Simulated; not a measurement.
# As2Cl2Gd2, PBE +U with spin-orbit coupling: a self-consistent calculation at fixed positions

Program: an electronic-structure code (development build), plane waves with its own PAW datasets. The cell is a known structure type with other elements put in, then strained and with its atoms displaced. It was generated, and needn't be a real material.

## Input

Lengths are in Å, energies in eV and positions fractional. Keys for the starting density, mixing and convergence are left out.

```yaml
crystal:
  lattice:
    - [4.214988, 0.005809, 0.107448]
    - [0.005809, 4.003396, 0.061757]
    - [0.226267, 0.13005, 8.541251]
  atoms:
    - { symbol: As, position: [0.004115, 0.976295, 0.991401] }
    - { symbol: As, position: [0.503658, 0.504595, 0.996873] }
    - { symbol: Cl, position: [0.51115, 0.014836, 0.625659] }
    - { symbol: Cl, position: [0.020071, 0.512862, 0.36734] }
    - { symbol: Gd, position: [0.519355, 0.0207, 0.275366], spin: 7, spin_axis: [0.99967, 0.00138, 0.02548] }
    - { symbol: Gd, position: [0.006158, 0.48852, 0.716223], spin: 7, spin_axis: [0.99967, 0.00138, 0.02548] }
kpoints:
  mp_grid: { grid: [4, 5, 2], shift: [0.0, 0.0, 0.5] }
magnetization:
  noncollinear: true
  spin_orbit: true
scf:
  occupations: { method: fermi_dirac }
hamiltonian:
  pseudopotentials: { kind: paw_fr }
  xc: pbe
  hubbard:
    projectors: all-electron-ortho-atomic
    sites: [{ species: Gd, l: f, u_eff: 2.26 }]
basis:
  ecutwfc: 420
```

## Result

- Free energy: -30564.2081 eV per cell, -5094.0347 eV per atom (its zero depends on the PAW datasets)
- Energy extrapolated to zero smearing: -30564.1373 eV per cell
- Valence electrons: 80
- k-points at the start of the run: 40
- Spin: spinor wavefunctions
- Total spin moment of the cell: about (1.5, -10.6, -8.7) μB

Electrons near each atom are the smooth valence density's integral over a sphere (radii in Å: As 1.40, Cl 1.28, Gd 1.40). The spheres may overlap, only waves up to 11 Å⁻¹ are summed, and the values aren't ionic charges. The spin moments are the program's own, under a smooth weight round each atom that overlaps its neighbours', so an atom can show some of a neighbour's spin and they needn't add up to the total.

| Atom | Electrons | Spin moment (x, y, z), μB |
|---|---|---|
| As 1 | 13.95 | 0.00, 0.03, 0.02 |
| As 2 | 13.95 | 0.00, 0.03, 0.02 |
| Cl 3 | 6.25 | 0.00, 0.00, 0.00 |
| Cl 4 | 6.24 | 0.00, 0.00, 0.00 |
| Gd 5 | 15.67 | 0.78, -5.03, -4.06 |
| Gd 6 | 15.67 | 0.65, -5.01, -4.11 |

Eigenvalues of the Hubbard occupation matrices (spin and orbital together):

- Gd 5 4f: 0.01 0.01 0.01 0.01 0.01 0.02 0.18 1.00 1.00 1.00 1.00 1.00 1.00 1.00
- Gd 6 4f: 0.01 0.01 0.01 0.01 0.01 0.02 0.18 1.00 1.00 1.00 1.00 1.00 1.00 1.00

Long-wave Fourier components of the smooth valence density, as its integral over the cell times exp(-iG·r), in electrons:

| h k l | d, Å | Re | Im |
|---|---|---|---|
| 0 0 1 | 8.530 | 13.6 | 0.70 |
| 0 0 2 | 4.265 | -0.99 | 0.46 |
| 1 0 0 | 4.211 | 0.06 | 0.79 |
| 0 1 0 | 4.002 | -0.21 | -0.58 |
| 1 0 1 | 3.856 | 0.81 | 18.2 |
| 1 0 -1 | 3.700 | -1.79 | -17.8 |
| 0 1 1 | 3.666 | 0.14 | -14.4 |
| 0 1 -1 | 3.581 | 0.59 | 19.1 |
| 1 0 2 | 3.077 | 0.14 | -0.58 |
| 0 1 2 | 2.964 | -0.86 | 4.89 |
| 1 0 -2 | 2.921 | -0.15 | -0.82 |
| 1 1 0 | 2.903 | -6.89 | 4.12 |
| 1 -1 0 | 2.898 | -7.29 | -0.55 |
| 0 1 -2 | 2.875 | 0.46 | 2.24 |

This state isn't known to be the ground state.
